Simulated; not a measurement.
# As8Cu4Ho4, PBE: a self-consistent calculation at fixed positions

Program: an electronic-structure code (development build), plane waves with its own PAW datasets. The cell is a slab in vacuum. It was generated, and needn't be a real material.

## Input

Lengths are in Å, energies in eV and positions fractional. Keys for the starting density, mixing and convergence are left out.

```yaml
crystal:
  lattice:
    - [10.401524, 0.0, 0.0]
    - [-0.140504, 3.856605, 0.0]
    - [0.0, 0.0, 18.859024]
  atoms:
    - { symbol: As, position: [0.022176, 0.284027, 0.01531] }
    - { symbol: As, position: [0.13966, 0.270052, 0.211402] }
    - { symbol: As, position: [0.066341, 0.75612, 0.112035] }
    - { symbol: As, position: [0.210957, 0.743899, 0.299163] }
    - { symbol: As, position: [0.372485, 0.257401, 0.048355] }
    - { symbol: As, position: [0.510024, 0.235121, 0.251234] }
    - { symbol: As, position: [0.732806, 0.691767, 0.085302] }
    - { symbol: As, position: [0.83569, 0.807495, 0.281484] }
    - { symbol: Cu, position: [0.568474, 0.171927, 0.113431] }
    - { symbol: Cu, position: [0.71027, 0.263391, 0.301296] }
    - { symbol: Cu, position: [0.496622, 0.779683, 0.01194] }
    - { symbol: Cu, position: [0.634297, 0.766784, 0.214245] }
    - { symbol: Ho, position: [0.875717, 0.258968, 0.170505] }
    - { symbol: Ho, position: [0.994212, 0.22204, 0.366481] }
    - { symbol: Ho, position: [0.349884, 0.746066, 0.167214] }
    - { symbol: Ho, position: [0.455788, 0.818063, 0.361111] }
kpoints:
  mp_grid: { grid: [2, 5, 1], shift: [0.0, 0.0, 0.0] }
magnetization:
  spin_polarized: false
scf:
  occupations: { method: fermi_dirac }
  lower_state_search: "off"
hamiltonian:
  pseudopotentials: { kind: paw }
  xc: pbe
basis:
  ecutwfc: 420
```

## Result

- Free energy: -110621.5110 eV per cell, -6913.8444 eV per atom (its zero depends on the PAW datasets)
- Energy extrapolated to zero smearing: -110620.1066 eV per cell
- Valence electrons: 280
- k-points at the start of the run: 6
- Spin: not polarised

Electrons near each atom are the smooth valence density's integral over a sphere (radii in Å: As 1.40, Cu 1.40, Ho 1.40). The spheres may overlap, only waves up to 11 Å⁻¹ are summed, and the values aren't ionic charges.

| Atom | Electrons |
|---|---|
| As 1 | 13.65 |
| As 2 | 14.07 |
| As 3 | 13.97 |
| As 4 | 14.07 |
| As 5 | 14.06 |
| As 6 | 14.39 |
| As 7 | 13.93 |
| As 8 | 14.36 |
| Cu 9 | 18.62 |
| Cu 10 | 18.87 |
| Cu 11 | 18.36 |
| Cu 12 | 18.81 |
| Ho 13 | 19.06 |
| Ho 14 | 18.93 |
| Ho 15 | 19.01 |
| Ho 16 | 18.99 |

Long-wave Fourier components of the smooth valence density, as the integral over the cell of the density times exp(-iG·r), in electrons:

| h k l | d, Å | Re | Im |
|---|---|---|---|
| 0 0 1 | 18.859 | 73.5 | -198 |
| 1 0 0 | 10.395 | -27.4 | 16.6 |
| 0 0 2 | 9.430 | -53.9 | -42.6 |
| 1 0 1 | 9.103 | 0.10 | 14.7 |
| 1 0 -1 | 9.103 | -38.6 | -15.3 |
| 1 0 2 | 6.984 | 1.07 | -7.14 |
| 1 0 -2 | 6.984 | -6.76 | -32.4 |
| 0 0 3 | 6.286 | 29.1 | -9.98 |
| 1 0 3 | 5.379 | -17.0 | -2.65 |
| 1 0 -3 | 5.379 | 4.76 | -2.78 |
| 2 0 0 | 5.197 | 39.1 | -4.42 |
| 2 0 1 | 5.011 | 10.2 | -10.5 |
| 2 0 -1 | 5.011 | 25.0 | 1.55 |
| 0 0 4 | 4.715 | -3.32 | -34.1 |

This state isn't known to be the ground state. Spin polarisation was switched off, and a magnetic state may lie much lower.
